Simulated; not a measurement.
# YSb2Ba2, a composed functional: a self-consistent calculation at fixed positions

Program: an electronic-structure code (development build), plane waves with its own PAW datasets. The cell is a known structure type with other elements put in, at an estimated volume. It was generated, and needn't be a real material.

## Input

Lengths are in Å, energies in eV and positions fractional. Keys for the starting density, mixing and convergence are left out.

```yaml
crystal:
  lattice:
    - [0.0, 5.052756, 0.0]
    - [5.052756, 0.0, 0.0]
    - [2.526378, 2.526378, -6.28485]
  atoms:
    - { symbol: "Y", position: [0.0, 0.0, 0.0] }
    - { symbol: Sb, position: [0.378, 0.378, 0.244] }
    - { symbol: Sb, position: [0.622, 0.622, 0.756] }
    - { symbol: Ba, position: [0.75, 0.25, 0.5] }
    - { symbol: Ba, position: [0.25, 0.75, 0.5] }
kpoints:
  mp_grid: { grid: [2, 2, 2], shift: [0, 0, 0] }
magnetization:
  spin_polarized: false
scf:
  occupations: { method: fermi_dirac, width: 0.0102 }
hamiltonian:
  pseudopotentials: { kind: paw }
  xc:
    exchange: hjs_pbesol
    correlation: pbesol
    exx: { coeff: 0.24, omega: 0.194 }
basis:
  ecutwfc: 420
```

## Result

The hybrid ran on the mesh above. Its free energy and density were then corrected to a 4×4×3 mesh, by adding the change that a PBEsol run showed between the two meshes.

- Free energy: -28454.2295 eV per cell, -5690.8459 eV per atom (its zero depends on the PAW datasets)
- Valence electrons: 61
- k-points at the start of the run: 4
- Spin: not polarised

Electrons near each atom are the smooth valence density's integral over a sphere (radii in Å: Y 1.40, Sb 1.40, Ba 1.40). The spheres may overlap, only waves up to 11 Å⁻¹ are summed, and the values aren't ionic charges.

| Atom | Electrons |
|---|---|
| Y 1 | 8.59 |
| Sb 2 | 13.35 |
| Sb 3 | 13.35 |
| Ba 4 | 7.60 |
| Ba 5 | 7.60 |

Long-wave Fourier components of the smooth valence density, as its integral over the cell times exp(-iG·r), in electrons:

| h k l | d, Å | Re | Im |
|---|---|---|---|
| 0 0 1 | 6.285 | -5.37 | 0.00 |
| 0 1 0 | 4.688 | -9.50 | 0.00 |
| 0 1 1 | 4.688 | -9.50 | 0.00 |
| 1 0 0 | 4.688 | -9.50 | 0.00 |
| 1 0 1 | 4.688 | -9.50 | 0.00 |
| 1 1 1 | 3.573 | 17.5 | 0.00 |
| 1 -1 0 | 3.573 | 17.5 | 0.00 |
| 0 1 2 | 3.225 | 18.1 | 0.00 |
| 0 1 -1 | 3.225 | 18.1 | 0.00 |
| 1 0 2 | 3.225 | 18.1 | 0.00 |
| 1 0 -1 | 3.225 | 18.1 | 0.00 |
| 0 0 2 | 3.142 | -6.22 | 0.00 |
| 1 1 0 | 3.106 | 13.2 | 0.00 |
| 1 1 2 | 3.106 | 13.2 | 0.00 |

This state isn't known to be the ground state.
